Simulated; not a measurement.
# ReLaNF6, a composed functional: a self-consistent calculation at fixed positions

Program: an electronic-structure code (development build), plane waves with its own PAW datasets. The cell is a crystal's, with a point defect. It was generated, and needn't be a real material.

## Input

Lengths are in Å, energies in eV and positions fractional. Keys for the starting density, mixing and convergence are left out.

```yaml
crystal:
  lattice:
    - [3.148504, 5.668711, -0.039528]
    - [-3.288556, 5.74957, -0.04246]
    - [0.002281, -0.03683, 5.035444]
  atoms:
    - { symbol: Re, position: [0.993248, 0.007338, 0.995782] }
    - { symbol: La, position: [0.669974, 0.672459, 0.714016] }
    - { symbol: "N", position: [0.345474, 0.324245, 0.287198] }
    - { symbol: F, position: [0.318421, 0.841779, 0.230834] }
    - { symbol: F, position: [0.845631, 0.302698, 0.226242] }
    - { symbol: F, position: [0.846918, 0.844191, 0.22623] }
    - { symbol: F, position: [0.15907, 0.160545, 0.758539] }
    - { symbol: F, position: [0.156456, 0.676665, 0.762091] }
    - { symbol: F, position: [0.697859, 0.147944, 0.768492] }
kpoints:
  mp_grid: { grid: [3, 3, 4], shift: [0.0, 0.0, 0.0] }
magnetization:
  spin_polarized: false
scf:
  occupations: { method: fermi_dirac }
  lower_state_search: "off"
hamiltonian:
  pseudopotentials: { kind: paw }
  xc: { exchange: rpbe, correlation: lyp }
total_charge: 2
basis:
  ecutwfc: 420
```

## Result

- Free energy: -22379.8370 eV per cell, -2486.6486 eV per atom (its zero depends on the PAW datasets)
- Energy extrapolated to zero smearing: -22379.4614 eV per cell
- Valence electrons: 71
- k-points at the start of the run: 19
- Spin: not polarised

Electrons near each atom are the smooth valence density's integral over a sphere (radii in Å: Re 1.40, La 1.40, N 1.02, F 0.96). The spheres may overlap, only waves up to 11 Å⁻¹ are summed, and the values aren't ionic charges.

| Atom | Electrons |
|---|---|
| Re 1 | 12.95 |
| La 2 | 7.63 |
| N 3 | 3.88 |
| F 4 | 6.57 |
| F 5 | 6.59 |
| F 6 | 6.57 |
| F 7 | 6.54 |
| F 8 | 6.54 |
| F 9 | 6.59 |

Long-wave Fourier components of the smooth valence density, as its integral over the cell times exp(-iG·r), in electrons:

| h k l | d, Å | Re | Im |
|---|---|---|---|
| 1 1 0 | 5.707 | 15.1 | -1.82 |
| 0 1 0 | 5.667 | 16.1 | 1.82 |
| 1 0 0 | 5.547 | 15.7 | 3.12 |
| 0 0 1 | 5.035 | 13.1 | 2.89 |
| 1 1 -1 | 3.803 | 13.2 | 2.02 |
| 0 1 -1 | 3.778 | 10.2 | 0.44 |
| 0 1 1 | 3.749 | 12.5 | -1.73 |
| 1 1 1 | 3.749 | 9.97 | -1.19 |
| 1 0 -1 | 3.740 | 9.97 | 0.66 |
| 1 0 1 | 3.716 | 12.7 | 1.14 |
| 1 2 0 | 3.312 | 5.42 | -1.42 |
| 2 1 0 | 3.240 | 5.20 | 1.63 |
| 1 -1 0 | 3.218 | 5.28 | 2.07 |
| 2 2 0 | 2.854 | -11.2 | 1.01 |

This state isn't known to be the ground state.
